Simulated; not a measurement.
# Ti4O12Ba4, PBE +U: a self-consistent calculation at fixed positions

Program: an electronic-structure code (development build), plane waves with its own PAW datasets. The cell is a crystal's, with a point defect. It was generated, and needn't be a real material.

## Input

Lengths are in Å, energies in eV and positions fractional. Keys for the starting density, mixing and convergence are left out.

```yaml
crystal:
  lattice:
    - [4.04478933, 4.04478933, 0.0]
    - [-4.04478933, 4.04478933, 0.0]
    - [0.0, 0.0, 8.08957866]
  atoms:
    - { symbol: Ti, position: [0.0, 0.0, 0.0], spin: 1.0 }
    - { symbol: Ti, position: [0.0, 0.0, 0.5] }
    - { symbol: Ti, position: [0.5, 0.5, 0.0] }
    - { symbol: Ti, position: [0.5, 0.5, 0.5] }
    - { symbol: O, position: [0.266744979, 0.733255021, 0.0] }
    - { symbol: O, position: [0.25, 0.75, 0.5] }
    - { symbol: O, position: [0.733255021, 0.266744979, 0.0] }
    - { symbol: O, position: [0.75, 0.25, 0.5] }
    - { symbol: O, position: [0.266744979, 0.266744979, 0.0] }
    - { symbol: O, position: [0.25, 0.25, 0.5] }
    - { symbol: O, position: [0.733255021, 0.733255021, 0.0] }
    - { symbol: O, position: [0.75, 0.75, 0.5] }
    - { symbol: O, position: [0.0, 0.0, 0.266744979] }
    - { symbol: O, position: [0.0, 0.0, 0.733255021] }
    - { symbol: O, position: [0.5, 0.5, 0.25] }
    - { symbol: O, position: [0.5, 0.5, 0.75] }
    - { symbol: Ba, position: [0.5, 0.0, 0.25] }
    - { symbol: Ba, position: [0.5, 0.0, 0.75] }
    - { symbol: Ba, position: [0.0, 0.5, 0.25] }
    - { symbol: Ba, position: [0.0, 0.5, 0.75] }
kpoints:
  mp_grid: { grid: [3, 3, 3], shift: [0.0, 0.0, 0.0] }
magnetization:
  spin_polarized: true
scf:
  occupations: { method: gaussian, width: 0.0434 }
hamiltonian:
  pseudopotentials: { kind: paw }
  xc: pbe
  hubbard:
    projectors: all-electron-ortho-atomic
    sites: [{ species: Ti, l: d, u_eff: 5.48 }]
basis:
  ecutwfc: 420
total_charge: -1
```

## Result

- Free energy: -40607.1734 eV per cell, -2030.3587 eV per atom (its zero depends on the PAW datasets)
- Energy extrapolated to zero smearing: -40607.1734 eV per cell
- Valence electrons: 161
- k-points at the start of the run: 14 (the crystal's symmetry wasn't imposed)
- Spin: collinear
- Total spin moment of the cell: about 1.0 μB

Electrons near each atom are the smooth valence density's integral over a sphere (radii in Å: Ti 1.40, O 0.95, Ba 1.40). The spheres may overlap, only waves up to 11 Å⁻¹ are summed, and the values aren't ionic charges. The spin moments are the program's own, from other spheres that don't overlap.

| Atom | Electrons | Spin moment, μB |
|---|---|---|
| Ti 1 | 10.89 | 0.76 |
| Ti 2 | 11.84 | 0.01 |
| Ti 3 | 12.25 | 0.01 |
| Ti 4 | 11.43 | 0.01 |
| O 5 | 5.76 | -0.01 |
| O 6 | 5.73 | 0.00 |
| O 7 | 5.76 | -0.01 |
| O 8 | 5.73 | 0.00 |
| O 9 | 5.76 | -0.01 |
| O 10 | 5.73 | 0.00 |
| O 11 | 5.76 | -0.01 |
| O 12 | 5.73 | 0.00 |
| O 13 | 5.75 | 0.00 |
| O 14 | 5.75 | 0.00 |
| O 15 | 5.74 | 0.00 |
| O 16 | 5.74 | 0.00 |
| Ba 17 | 7.45 | 0.00 |
| Ba 18 | 7.45 | 0.00 |
| Ba 19 | 7.45 | 0.00 |
| Ba 20 | 7.45 | 0.00 |

Long-wave Fourier components of the smooth valence density, as its integral over the cell times exp(-iG·r), in electrons:

| h k l | d, Å | Re | Im |
|---|---|---|---|
| 0 0 1 | 8.090 | -1.16 | 0.00 |
| 0 1 0 | 5.720 | -2.35 | 0.00 |
| 1 0 0 | 5.720 | -2.39 | 0.00 |
| 0 1 1 | 4.670 | -3.42 | 0.00 |
| 0 1 -1 | 4.670 | -3.42 | 0.00 |
| 1 0 1 | 4.670 | -3.45 | 0.00 |
| 1 0 -1 | 4.670 | -3.45 | 0.00 |
| 0 0 2 | 4.045 | 34.2 | 0.00 |
| 1 1 0 | 4.045 | 34.3 | 0.00 |
| 1 -1 0 | 4.045 | 34.3 | 0.00 |
| 1 1 1 | 3.618 | -0.74 | 0.00 |
| 1 1 -1 | 3.618 | -0.74 | 0.00 |
| 1 -1 1 | 3.618 | -0.74 | 0.00 |
| 1 -1 -1 | 3.618 | -0.74 | 0.00 |

This state isn't known to be the ground state.
